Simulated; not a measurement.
# Rb2PbCl6, PBE with spin-orbit coupling: a self-consistent calculation at fixed positions

Program: an electronic-structure code (development build), plane waves with its own PAW datasets. The cell matches entry 1541551 of the Crystallography Open Database, at 1.003 times its volume per atom.

## Input

Lengths are in Å, energies in eV and positions fractional. Keys for the starting density, mixing and convergence are left out.

```yaml
crystal:
  lattice:
    - [0.0, 5.114286, 5.114286]
    - [5.114286, 0.0, 5.114286]
    - [5.114286, 5.114286, 0.0]
  atoms:
    - { symbol: Rb, position: [0.25, 0.25, 0.25] }
    - { symbol: Rb, position: [0.75, 0.75, 0.75] }
    - { symbol: Pb, position: [0.0, 0.0, 0.0] }
    - { symbol: Cl, position: [0.76, 0.24, 0.24] }
    - { symbol: Cl, position: [0.24, 0.76, 0.24] }
    - { symbol: Cl, position: [0.24, 0.76, 0.76] }
    - { symbol: Cl, position: [0.76, 0.24, 0.76] }
    - { symbol: Cl, position: [0.24, 0.24, 0.76] }
    - { symbol: Cl, position: [0.76, 0.76, 0.24] }
kpoints:
  mp_grid: { grid: [3, 3, 3], shift: [0.0, 0.0, 0.0] }
magnetization:
  noncollinear: true
  spin_orbit: true
scf:
  occupations: { method: fermi_dirac }
hamiltonian:
  pseudopotentials: { kind: paw_fr }
  xc: pbe
basis:
  ecutwfc: 420
```

## Result

- Free energy: -24969.0651 eV per cell, -2774.3406 eV per atom (its zero depends on the PAW datasets)
- Energy extrapolated to zero smearing: -24969.0651 eV per cell
- Valence electrons: 74
- k-points at the start of the run: 4
- Spin: spinor wavefunctions, with every site's spin moment under 0.01 μB

Electrons near each atom are the smooth valence density's integral over a sphere (radii in Å: Rb 1.40, Pb 1.40, Cl 1.28). The spheres may overlap, only waves up to 11 Å⁻¹ are summed, and the values aren't ionic charges.

| Atom | Electrons |
|---|---|
| Rb 1 | 7.43 |
| Rb 2 | 7.43 |
| Pb 3 | 12.19 |
| Cl 4 | 6.23 |
| Cl 5 | 6.23 |
| Cl 6 | 6.23 |
| Cl 7 | 6.23 |
| Cl 8 | 6.23 |
| Cl 9 | 6.23 |

Long-wave Fourier components of the smooth valence density, as its integral over the cell times exp(-iG·r), in electrons:

| h k l | d, Å | Re | Im |
|---|---|---|---|
| 0 0 1 | 5.905 | 13.6 | 0.00 |
| 0 1 0 | 5.905 | 13.6 | 0.00 |
| 1 0 0 | 5.905 | 13.6 | 0.00 |
| 1 1 1 | 5.905 | 13.6 | 0.00 |
| 0 1 1 | 5.114 | 8.89 | 0.00 |
| 1 0 1 | 5.114 | 8.89 | 0.00 |
| 1 1 0 | 5.114 | 8.89 | 0.00 |
| 0 1 -1 | 3.616 | 10.2 | 0.00 |
| 1 0 -1 | 3.616 | 10.2 | 0.00 |
| 1 1 2 | 3.616 | 10.2 | 0.00 |
| 1 2 1 | 3.616 | 10.2 | 0.00 |
| 1 -1 0 | 3.616 | 10.2 | 0.00 |
| 2 1 1 | 3.616 | 10.2 | 0.00 |
| 0 1 2 | 3.084 | 7.14 | 0.00 |

This state isn't known to be the ground state.
